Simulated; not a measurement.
# CsFeO3, BLYP: a self-consistent calculation at fixed positions

Program: an electronic-structure code (development build), plane waves with its own PAW datasets. The cell is a known structure type with other elements put in, at an estimated volume. It was generated, and needn't be a real material.

## Input

Lengths are in Å, energies in eV and positions fractional. Keys for the starting density, mixing and convergence are left out.

```yaml
crystal:
  lattice:
    - [4.1220361, 0.0, 0.0]
    - [0.0, 4.1220361, 0.0]
    - [0.0, 0.0, 4.14079237]
  atoms:
    - { symbol: Cs, position: [0.0, 0.0, 0.0] }
    - { symbol: Fe, position: [0.5, 0.5, 0.5] }
    - { symbol: O, position: [0.5, 0.5, 0.0] }
    - { symbol: O, position: [0.5, 0.0, 0.5] }
    - { symbol: O, position: [0.0, 0.5, 0.5] }
kpoints:
  mp_grid: { grid: [5, 5, 4], shift: [0.0, 0.0, 0.0] }
magnetization:
  spin_polarized: false
scf:
  occupations: { method: gaussian, width: 0.1916 }
  lower_state_search: "off"
hamiltonian:
  pseudopotentials: { kind: paw }
  xc: blyp
basis:
  ecutwfc: 420
```

## Result

- Free energy: -11881.4412 eV per cell, -2376.2882 eV per atom (its zero depends on the PAW datasets)
- Energy extrapolated to zero smearing: -11881.3537 eV per cell
- Valence electrons: 43
- k-points at the start of the run: 18
- Spin: not polarised

Electrons near each atom are the smooth valence density's integral over a sphere (radii in Å: Cs 1.40, Fe 1.40, O 0.95). The spheres may overlap, only waves up to 11 Å⁻¹ are summed, and the values aren't ionic charges.

| Atom | Electrons |
|---|---|
| Cs 1 | 6.75 |
| Fe 2 | 15.61 |
| O 3 | 5.47 |
| O 4 | 5.47 |
| O 5 | 5.47 |

Long-wave Fourier components of the smooth valence density, as its integral over the cell times exp(-iG·r), in electrons:

| h k l | d, Å | Re | Im |
|---|---|---|---|
| 0 0 1 | 4.141 | -13.1 | 0.00 |
| 0 1 0 | 4.122 | -13.1 | 0.00 |
| 1 0 0 | 4.122 | -13.1 | 0.00 |
| 0 1 1 | 2.921 | 9.50 | 0.00 |
| 0 1 -1 | 2.921 | 9.50 | 0.00 |
| 1 0 1 | 2.921 | 9.50 | 0.00 |
| 1 0 -1 | 2.921 | 9.50 | 0.00 |
| 1 1 0 | 2.915 | 9.49 | 0.00 |
| 1 -1 0 | 2.915 | 9.49 | 0.00 |
| 1 1 1 | 2.384 | 2.86 | 0.00 |
| 1 1 -1 | 2.384 | 2.86 | 0.00 |
| 1 -1 1 | 2.384 | 2.86 | 0.00 |
| 1 -1 -1 | 2.384 | 2.86 | 0.00 |
| 0 0 2 | 2.070 | 18.7 | 0.00 |

This state isn't known to be the ground state.
